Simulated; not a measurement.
# Sr2Pd2As2, PBE with spin-orbit coupling: a self-consistent calculation at fixed positions

Program: an electronic-structure code (development build), plane waves with its own PAW datasets. The cell is a known structure type with other elements put in, then strained and with its atoms displaced. It was generated, and needn't be a real material.

## Input

Lengths are in Å, energies in eV and positions fractional. Keys for the starting density, mixing and convergence are left out.

```yaml
crystal:
  lattice:
    - [4.716783, 0.075771, -0.073091]
    - [-2.292772, 3.796566, 0.109159]
    - [-0.127114, 0.145821, 8.005053]
  atoms:
    - { symbol: Sr, position: [0.024433, 0.006974, 0.998402] }
    - { symbol: Sr, position: [0.017058, 0.995506, 0.511959] }
    - { symbol: Pd, position: [0.308105, 0.644594, 0.244412] }
    - { symbol: Pd, position: [0.665029, 0.311916, 0.746816] }
    - { symbol: As, position: [0.340132, 0.682739, 0.746716] }
    - { symbol: As, position: [0.688032, 0.328431, 0.254243] }
kpoints:
  mp_grid: { grid: [5, 5, 3], shift: [0.0, 0.0, 0.0] }
magnetization:
  noncollinear: true
  spin_orbit: true
scf:
  occupations: { method: cold, width: 0.0875 }
hamiltonian:
  pseudopotentials: { kind: paw_fr }
  xc: pbe
basis:
  ecutwfc: 420
```

## Result

- Free energy: -30757.0056 eV per cell, -5126.1676 eV per atom (its zero depends on the PAW datasets)
- Energy extrapolated to zero smearing: -30757.0055 eV per cell
- Valence electrons: 86
- k-points at the start of the run: 38
- Spin: spinor wavefunctions, with every site's spin moment under 0.01 μB

Electrons near each atom are the smooth valence density's integral over a sphere (radii in Å: Sr 1.40, Pd 1.40, As 1.40). The spheres may overlap, only waves up to 11 Å⁻¹ are summed, and the values aren't ionic charges.

| Atom | Electrons |
|---|---|
| Sr 1 | 8.04 |
| Sr 2 | 8.05 |
| Pd 3 | 17.24 |
| Pd 4 | 17.28 |
| As 5 | 14.10 |
| As 6 | 14.02 |

Long-wave Fourier components of the smooth valence density, as its integral over the cell times exp(-iG·r), in electrons:

| h k l | d, Å | Re | Im |
|---|---|---|---|
| 0 0 1 | 7.998 | -0.39 | 0.74 |
| 1 0 0 | 4.077 | -10.8 | -1.73 |
| 0 0 2 | 3.999 | -39.1 | -2.21 |
| 1 -1 0 | 3.955 | -17.5 | 0.08 |
| 0 1 0 | 3.831 | -12.0 | -1.62 |
| 1 0 -1 | 3.644 | 4.04 | 2.33 |
| 1 0 1 | 3.621 | -3.65 | -4.34 |
| 1 -1 -1 | 3.613 | -3.61 | 0.51 |
| 0 1 1 | 3.507 | 2.53 | 4.49 |
| 1 -1 1 | 3.481 | 4.03 | 1.04 |
| 0 1 -1 | 3.405 | -2.34 | -3.89 |
| 1 -1 -2 | 2.880 | 31.8 | -2.34 |
| 1 0 -2 | 2.866 | 28.4 | -1.04 |
| 1 0 2 | 2.844 | 25.7 | -1.11 |

This state isn't known to be the ground state.
